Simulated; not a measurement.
# O2Y2Se, r2SCAN: a self-consistent calculation at fixed positions

Program: an electronic-structure code (development build), plane waves with its own PAW datasets. The cell is a known structure type with other elements put in, at an estimated volume. It was generated, and needn't be a real material.

## Input

Lengths are in Å, energies in eV and positions fractional. Keys for the starting density, mixing and convergence are left out.

```yaml
crystal:
  lattice:
    - [1.920541, 3.326474, 0.0]
    - [-1.920541, 3.326474, 0.0]
    - [0.0, 0.0, 6.629746]
  atoms:
    - { symbol: O, position: [0.6667, 0.6666, 0.627] }
    - { symbol: O, position: [0.3333, 0.3334, 0.373] }
    - { symbol: "Y", position: [0.6667, 0.6666, 0.2803] }
    - { symbol: "Y", position: [0.3333, 0.3334, 0.7197] }
    - { symbol: Se, position: [0.0, 0.0, 0.0] }
kpoints:
  mp_grid: { grid: [5, 5, 3], shift: [0.0, 0.0, 0.5] }
magnetization:
  spin_polarized: false
scf:
  occupations: { method: cold, width: 0.1762 }
  lower_state_search: "off"
hamiltonian:
  pseudopotentials: { kind: paw }
  xc: r2scan
basis:
  ecutwfc: 500
```

## Result

- Free energy: -14346.5554 eV per cell, -2869.3111 eV per atom (its zero depends on the PAW datasets)
- Energy extrapolated to zero smearing: -14346.5554 eV per cell
- Valence electrons: 50
- k-points at the start of the run: 24
- Spin: not polarised

Electrons near each atom are the smooth valence density's integral over a sphere (radii in Å: O 0.95, Y 1.40, Se 1.40). The spheres may overlap, only waves up to 11 Å⁻¹ are summed, and the values aren't ionic charges.

| Atom | Electrons |
|---|---|
| O 1 | 5.75 |
| O 2 | 5.75 |
| Y 3 | 8.92 |
| Y 4 | 8.92 |
| Se 5 | 15.35 |

Long-wave Fourier components of the smooth valence density, as its integral over the cell times exp(-iG·r), in electrons:

| h k l | d, Å | Re | Im |
|---|---|---|---|
| 0 0 1 | 6.630 | 3.27 | 0.00 |
| 0 1 0 | 3.326 | 0.90 | 0.00 |
| 1 0 0 | 3.326 | 0.91 | 0.00 |
| 1 1 0 | 3.326 | 0.91 | 0.00 |
| 0 0 2 | 3.315 | 0.63 | 0.00 |
| 0 1 1 | 2.973 | 18.3 | 0.00 |
| 0 1 -1 | 2.973 | 12.0 | 0.00 |
| 1 0 1 | 2.973 | 18.3 | 0.00 |
| 1 0 -1 | 2.973 | 12.0 | 0.00 |
| 1 1 1 | 2.973 | 12.0 | 0.00 |
| 1 1 -1 | 2.973 | 18.3 | 0.00 |
| 0 1 2 | 2.348 | 16.7 | 0.00 |
| 0 1 -2 | 2.348 | 8.69 | 0.00 |
| 1 0 2 | 2.348 | 16.7 | 0.00 |

This state isn't known to be the ground state.
